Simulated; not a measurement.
# Na2Al2H8, a composed functional: a self-consistent calculation at fixed positions

Program: an electronic-structure code (development build), plane waves with its own PAW datasets. The cell matches entry 1533929 of the Crystallography Open Database, at 1.041 times its volume per atom.

## Input

Lengths are in Å, energies in eV and positions fractional. Keys for the starting density, mixing and convergence are left out.

```yaml
crystal:
  lattice:
    - [0.0, 4.894715, 0.0]
    - [4.894715, 0.0, 0.0]
    - [2.447358, 2.447358, -5.350745]
  atoms:
    - { symbol: Na, position: [0.375, 0.125, 0.75] }
    - { symbol: Na, position: [0.625, 0.875, 0.25] }
    - { symbol: Al, position: [0.875, 0.625, 0.75] }
    - { symbol: Al, position: [0.125, 0.375, 0.25] }
    - { symbol: H, position: [0.6367, 0.3026, 0.92] }
    - { symbol: H, position: [0.8026, 0.4433, 0.42] }
    - { symbol: H, position: [0.9433, 0.7774, 0.92] }
    - { symbol: H, position: [0.2774, 0.1367, 0.42] }
    - { symbol: H, position: [0.3633, 0.6974, 0.08] }
    - { symbol: H, position: [0.1974, 0.5567, 0.58] }
    - { symbol: H, position: [0.0567, 0.2226, 0.08] }
    - { symbol: H, position: [0.7226, 0.8633, 0.58] }
kpoints:
  mp_grid: { grid: [4, 4, 4], shift: [0.0, 0.0, 0.0] }
magnetization:
  spin_polarized: false
scf:
  occupations: { method: fermi_dirac }
  lower_state_search: "off"
hamiltonian:
  pseudopotentials: { kind: paw }
  xc: { exchange: rpw86, correlation: none }
basis:
  ecutwfc: 420
```

## Result

- Free energy: -4165.3922 eV per cell, -347.1160 eV per atom (its zero depends on the PAW datasets)
- Energy extrapolated to zero smearing: -4165.3922 eV per cell
- Valence electrons: 32
- k-points at the start of the run: 14
- Spin: not polarised

Electrons near each atom are the smooth valence density's integral over a sphere (radii in Å: Na 1.40, Al 1.40, H 0.66). The spheres may overlap, only waves up to 11 Å⁻¹ are summed, and the values aren't ionic charges.

| Atom | Electrons |
|---|---|
| Na 1 | 8.27 |
| Na 2 | 8.27 |
| Al 3 | 2.38 |
| Al 4 | 2.38 |
| H 5 | 0.73 |
| H 6 | 0.73 |
| H 7 | 0.73 |
| H 8 | 0.73 |
| H 9 | 0.73 |
| H 10 | 0.73 |
| H 11 | 0.73 |
| H 12 | 0.73 |

Long-wave Fourier components of the smooth valence density, as its integral over the cell times exp(-iG·r), in electrons:

| h k l | d, Å | Re | Im |
|---|---|---|---|
| 0 1 0 | 4.451 | 7.99 | 0.00 |
| 0 1 1 | 4.451 | 7.99 | 0.00 |
| 1 0 0 | 4.451 | -7.99 | 0.00 |
| 1 0 1 | 4.451 | 7.99 | 0.00 |
| 1 1 0 | 2.906 | -14.1 | 0.00 |
| 1 1 2 | 2.906 | 14.1 | 0.00 |
| 1 -1 1 | 2.906 | 14.1 | 0.00 |
| 1 -1 -1 | 2.906 | -14.1 | 0.00 |
| 0 1 2 | 2.883 | -7.62 | 0.00 |
| 0 1 -1 | 2.883 | -7.62 | 0.00 |
| 1 0 2 | 2.883 | 7.62 | 0.00 |
| 1 0 -1 | 2.883 | -7.62 | 0.00 |
| 0 0 2 | 2.675 | -10.2 | 0.00 |
| 0 2 1 | 2.447 | 8.78 | 0.00 |

This state isn't known to be the ground state.
